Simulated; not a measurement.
# Se6WSr2Co, PBE: a self-consistent calculation at fixed positions

Program: an electronic-structure code (development build), plane waves with its own PAW datasets. The cell is a known structure type with other elements put in, then strained and with its atoms displaced. It was generated, and needn't be a real material.

## Input

Lengths are in Å, energies in eV and positions fractional. Keys for the starting density, mixing and convergence are left out.

```yaml
crystal:
  lattice:
    - [-0.042538, 4.945375, 4.838989]
    - [4.89771, -0.107278, 4.903729]
    - [4.778844, 4.891248, 0.011588]
  atoms:
    - { symbol: Se, position: [0.759625, 0.233273, 0.251141] }
    - { symbol: Se, position: [0.257987, 0.762443, 0.236623] }
    - { symbol: Se, position: [0.245185, 0.742015, 0.732256] }
    - { symbol: Se, position: [0.74638, 0.259323, 0.750871] }
    - { symbol: Se, position: [0.250865, 0.248141, 0.74993] }
    - { symbol: Se, position: [0.76513, 0.750259, 0.242438] }
    - { symbol: W, position: [0.999062, 0.986158, 0.014478] }
    - { symbol: Sr, position: [0.24721, 0.25632, 0.247593] }
    - { symbol: Sr, position: [0.74836, 0.761116, 0.739035] }
    - { symbol: Co, position: [0.497121, 0.495442, 0.501938] }
kpoints:
  mp_grid: { grid: [3, 3, 3], shift: [0.5, 0.5, 0.5] }
magnetization:
  spin_polarized: true
  magnetic_field: 6.51
scf:
  occupations: { method: fermi_dirac }
hamiltonian:
  pseudopotentials: { kind: paw }
  xc: pbe
basis:
  ecutwfc: 420
```

## Result

- Free energy: -55419.9278 eV per cell, -5541.9928 eV per atom (its zero depends on the PAW datasets)
- Energy extrapolated to zero smearing: -55419.8052 eV per cell
- Valence electrons: 147
- k-points at the start of the run: 14
- Spin: collinear
- Total spin moment of the cell: about 2.3 μB

Electrons near each atom are the smooth valence density's integral over a sphere (radii in Å: Se 1.40, W 1.40, Sr 1.40, Co 1.39). The spheres may overlap, only waves up to 11 Å⁻¹ are summed, and the values aren't ionic charges. The spin moments are the program's own, from other spheres that don't overlap.

| Atom | Electrons | Spin moment, μB |
|---|---|---|
| Se 1 | 15.22 | 0.02 |
| Se 2 | 15.20 | 0.02 |
| Se 3 | 15.13 | 0.02 |
| Se 4 | 15.09 | 0.01 |
| Se 5 | 15.14 | 0.03 |
| Se 6 | 15.26 | 0.01 |
| W 7 | 12.70 | 0.20 |
| Sr 8 | 7.92 | 0.01 |
| Sr 9 | 7.93 | 0.01 |
| Co 10 | 16.65 | 1.70 |

Long-wave Fourier components of the smooth valence density, as its integral over the cell times exp(-iG·r), in electrons:

| h k l | d, Å | Re | Im |
|---|---|---|---|
| 0 1 0 | 5.768 | -2.55 | 0.54 |
| 1 0 0 | 5.666 | -2.44 | -0.31 |
| 1 1 1 | 5.604 | -5.35 | -0.77 |
| 0 0 1 | 5.584 | -4.26 | -0.79 |
| 1 0 1 | 4.970 | 38.8 | -2.05 |
| 1 1 0 | 4.865 | 38.8 | 2.97 |
| 0 1 1 | 4.857 | 39.1 | -3.16 |
| 1 -1 0 | 3.532 | 8.90 | -0.50 |
| 0 1 -1 | 3.495 | 8.57 | 4.69 |
| 1 2 1 | 3.464 | 8.88 | -5.78 |
| 2 1 1 | 3.458 | 8.43 | 6.33 |
| 1 1 2 | 3.418 | 8.92 | -3.76 |
| 1 0 -1 | 3.411 | 8.44 | 3.05 |
| 1 -1 1 | 3.025 | -3.57 | -1.22 |

This state isn't known to be the ground state.
